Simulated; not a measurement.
# As2Na6, r2SCAN0: a self-consistent calculation at fixed positions

Program: an electronic-structure code (development build), plane waves with its own PAW datasets. The cell is strained, with displaced atoms. It was generated, and needn't be a real material.

## Input

Lengths are in Å, energies in eV and positions fractional. Keys for the starting density, mixing and convergence are left out.

```yaml
crystal:
  lattice:
    - [5.226959, 0.027085, 0.06877]
    - [-2.590023, 4.429747, -0.047691]
    - [0.121403, -0.027124, 9.144311]
  atoms:
    - { symbol: As, position: [0.376138, 0.71382, 0.243299] }
    - { symbol: As, position: [0.672959, 0.320531, 0.752118] }
    - { symbol: Na, position: [0.036644, 0.003433, 0.238161] }
    - { symbol: Na, position: [0.019127, 0.050321, 0.741886] }
    - { symbol: Na, position: [0.342803, 0.664002, 0.56362] }
    - { symbol: Na, position: [0.651751, 0.35167, 0.08775] }
    - { symbol: Na, position: [0.307832, 0.650097, 0.924488] }
    - { symbol: Na, position: [0.694377, 0.358796, 0.40513] }
kpoints:
  mp_grid: { grid: [3, 3, 1], shift: [0, 0, 0] }
magnetization:
  spin_polarized: false
scf:
  occupations: { method: fermi_dirac }
hamiltonian:
  pseudopotentials: { kind: paw }
  xc: r2scan0
basis:
  ecutwfc: 500
```

## Result

The hybrid ran on the mesh above. Its free energy and density were then corrected to a 4×4×2 mesh, by adding the change that an r2SCAN run showed between the two meshes.

- Free energy: -18661.7209 eV per cell, -2332.7151 eV per atom (its zero depends on the PAW datasets)
- Valence electrons: 84
- k-points at the start of the run: 5
- Spin: not polarised

Electrons near each atom are the smooth valence density's integral over a sphere (radii in Å: As 1.40, Na 1.40). The spheres may overlap, only waves up to 11 Å⁻¹ are summed, and the values aren't ionic charges.

| Atom | Electrons |
|---|---|
| As 1 | 14.00 |
| As 2 | 13.94 |
| Na 3 | 8.29 |
| Na 4 | 8.30 |
| Na 5 | 8.22 |
| Na 6 | 8.26 |
| Na 7 | 8.23 |
| Na 8 | 8.23 |

Long-wave Fourier components of the smooth valence density, as the integral over the cell of the density times exp(-iG·r), in electrons:

| h k l | d, Å | Re | Im |
|---|---|---|---|
| 0 0 1 | 9.142 | 0.94 | -1.95 |
| 0 0 2 | 4.571 | -24.6 | -1.62 |
| 1 0 0 | 4.525 | -13.9 | -0.41 |
| 1 -1 0 | 4.484 | -13.1 | 0.05 |
| 0 1 0 | 4.443 | -11.1 | -0.90 |
| 1 0 1 | 4.088 | -7.85 | 2.66 |
| 1 -1 1 | 4.067 | 4.72 | -1.90 |
| 1 0 -1 | 4.024 | 6.91 | -5.35 |
| 0 1 -1 | 4.006 | -13.4 | 0.95 |
| 0 1 1 | 3.986 | 12.9 | -1.68 |
| 1 -1 -1 | 3.985 | -3.92 | -0.58 |
| 1 0 2 | 3.248 | -8.78 | -1.47 |
| 1 -1 2 | 3.243 | -7.70 | -1.61 |
| 0 1 -2 | 3.196 | -15.2 | 7.11 |

This state isn't known to be the ground state.
